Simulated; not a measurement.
# Na3Er, PBE: a self-consistent calculation at fixed positions

Program: an electronic-structure code (development build), plane waves with its own PAW datasets. The cell is a known structure type with other elements put in, then strained and with its atoms displaced. It was generated, and needn't be a real material.

## Input

Lengths are in Å, energies in eV and positions fractional. Keys for the starting density, mixing and convergence are left out.

```yaml
crystal:
  lattice:
    - [0.029358, 3.624897, 3.641559]
    - [3.622616, 0.028363, 3.642554]
    - [3.611471, 3.614747, 0.039508]
  atoms:
    - { symbol: Na, position: [0.549007, 0.49707, 0.48424] }
    - { symbol: Na, position: [0.755672, 0.756468, 0.751406] }
    - { symbol: Er, position: [0.985268, 0.041404, 0.004221] }
    - { symbol: Na, position: [0.23247, 0.221947, 0.322892] }
kpoints:
  mp_grid: { grid: [4, 4, 4], shift: [0.0, 0.0, 0.5] }
magnetization:
  spin_polarized: false
scf:
  occupations: { method: fermi_dirac }
  lower_state_search: "off"
hamiltonian:
  pseudopotentials: { kind: paw }
  xc: pbe
basis:
  ecutwfc: 420
```

## Result

- Free energy: -16543.0058 eV per cell, -4135.7514 eV per atom (its zero depends on the PAW datasets)
- Energy extrapolated to zero smearing: -16542.6917 eV per cell
- Valence electrons: 49
- k-points at the start of the run: 32
- Spin: not polarised

Electrons near each atom are the smooth valence density's integral over a sphere (radii in Å: Na 1.40, Er 1.40). The spheres may overlap, only waves up to 11 Å⁻¹ are summed, and the values aren't ionic charges.

| Atom | Electrons |
|---|---|
| Na 1 | 8.44 |
| Na 2 | 8.50 |
| Er 3 | 20.04 |
| Na 4 | 8.51 |

Long-wave Fourier components of the smooth valence density, as its integral over the cell times exp(-iG·r), in electrons:

| h k l | d, Å | Re | Im |
|---|---|---|---|
| 1 1 1 | 4.206 | 10.2 | -2.00 |
| 0 1 0 | 4.162 | 10.8 | -4.45 |
| 1 0 0 | 4.161 | 11.1 | 3.89 |
| 0 0 1 | 4.145 | 6.51 | -0.42 |
| 1 1 0 | 3.622 | 8.83 | -6.17 |
| 1 0 1 | 3.606 | 9.25 | 2.31 |
| 0 1 1 | 3.602 | 8.59 | -1.39 |
| 2 1 1 | 2.569 | 30.8 | -5.40 |
| 1 2 1 | 2.568 | 30.2 | -7.59 |
| 1 1 2 | 2.555 | 30.0 | -7.62 |
| 1 -1 0 | 2.542 | 30.3 | 2.18 |
| 0 1 -1 | 2.542 | 29.9 | -0.10 |
| 1 0 -1 | 2.540 | 29.9 | 2.24 |
| 2 2 1 | 2.196 | 7.26 | -1.50 |

This state isn't known to be the ground state.
